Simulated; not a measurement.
# Te6Rh3, r2SCAN with spin-orbit coupling: a self-consistent calculation at fixed positions

Program: an electronic-structure code (development build), plane waves with its own PAW datasets. The cell is a known structure type with other elements put in, then strained and with its atoms displaced. It was generated, and needn't be a real material.

## Input

Lengths are in Å, energies in eV and positions fractional. Keys for the starting density, mixing and convergence are left out.

```yaml
crystal:
  lattice:
    - [0.028995, 4.114256, 0.003956]
    - [10.05389, -1.985206, -0.001138]
    - [0.040994, -0.004964, -5.432053]
  atoms:
    - { symbol: Te, position: [0.463724, 0.907377, 0.18911] }
    - { symbol: Te, position: [0.574505, 0.074217, 0.757803] }
    - { symbol: Te, position: [0.856086, 0.767906, 0.717337] }
    - { symbol: Te, position: [0.117502, 0.254339, 0.258036] }
    - { symbol: Te, position: [0.801149, 0.568487, 0.27227] }
    - { symbol: Te, position: [0.16407, 0.430266, 0.774868] }
    - { symbol: Rh, position: [0.293221, 0.651547, 0.007957] }
    - { symbol: Rh, position: [0.683199, 0.323869, 0.986795] }
    - { symbol: Rh, position: [0.956204, 0.984034, 0.504914] }
kpoints:
  mp_grid: { grid: [5, 2, 4], shift: [0.0, 0.5, 0.0] }
magnetization:
  noncollinear: true
  spin_orbit: true
scf:
  occupations: { method: fermi_dirac }
hamiltonian:
  pseudopotentials: { kind: paw_fr }
  xc: r2scan
basis:
  ecutwfc: 500
```

## Result

- Free energy: -61127.9557 eV per cell, -6791.9951 eV per atom (its zero depends on the PAW datasets)
- Energy extrapolated to zero smearing: -61127.8859 eV per cell
- Valence electrons: 147
- k-points at the start of the run: 20
- Spin: spinor wavefunctions, with every site's spin moment under 0.01 μB

Electrons near each atom are the smooth valence density's integral over a sphere (radii in Å: Te 1.40, Rh 1.40). The spheres may overlap, only waves up to 11 Å⁻¹ are summed, and the values aren't ionic charges.

| Atom | Electrons |
|---|---|
| Te 1 | 14.08 |
| Te 2 | 14.15 |
| Te 3 | 14.15 |
| Te 4 | 14.12 |
| Te 5 | 14.08 |
| Te 6 | 14.25 |
| Rh 7 | 16.35 |
| Rh 8 | 16.49 |
| Rh 9 | 16.45 |

Long-wave Fourier components of the smooth valence density, as the integral over the cell of the density times exp(-iG·r), in electrons:

| h k l | d, Å | Re | Im |
|---|---|---|---|
| 0 1 0 | 10.067 | -0.59 | 1.63 |
| 0 0 1 | 5.432 | 17.0 | 1.55 |
| 0 2 0 | 5.034 | 4.69 | 5.98 |
| 0 1 1 | 4.796 | -25.0 | -0.10 |
| 0 1 -1 | 4.766 | -23.5 | -7.22 |
| 1 0 0 | 4.042 | 7.54 | 7.85 |
| 1 -1 0 | 4.019 | -8.51 | 9.01 |
| 0 2 1 | 3.706 | -20.7 | 3.73 |
| 0 2 -1 | 3.679 | -17.1 | -1.88 |
| 1 1 0 | 3.530 | -9.84 | 6.83 |
| 1 -2 0 | 3.486 | -1.50 | -1.03 |
| 0 3 0 | 3.356 | 25.9 | 9.33 |
| 1 0 -1 | 3.243 | -19.3 | -9.13 |
| 1 0 1 | 3.242 | -28.6 | -7.38 |

This state isn't known to be the ground state.
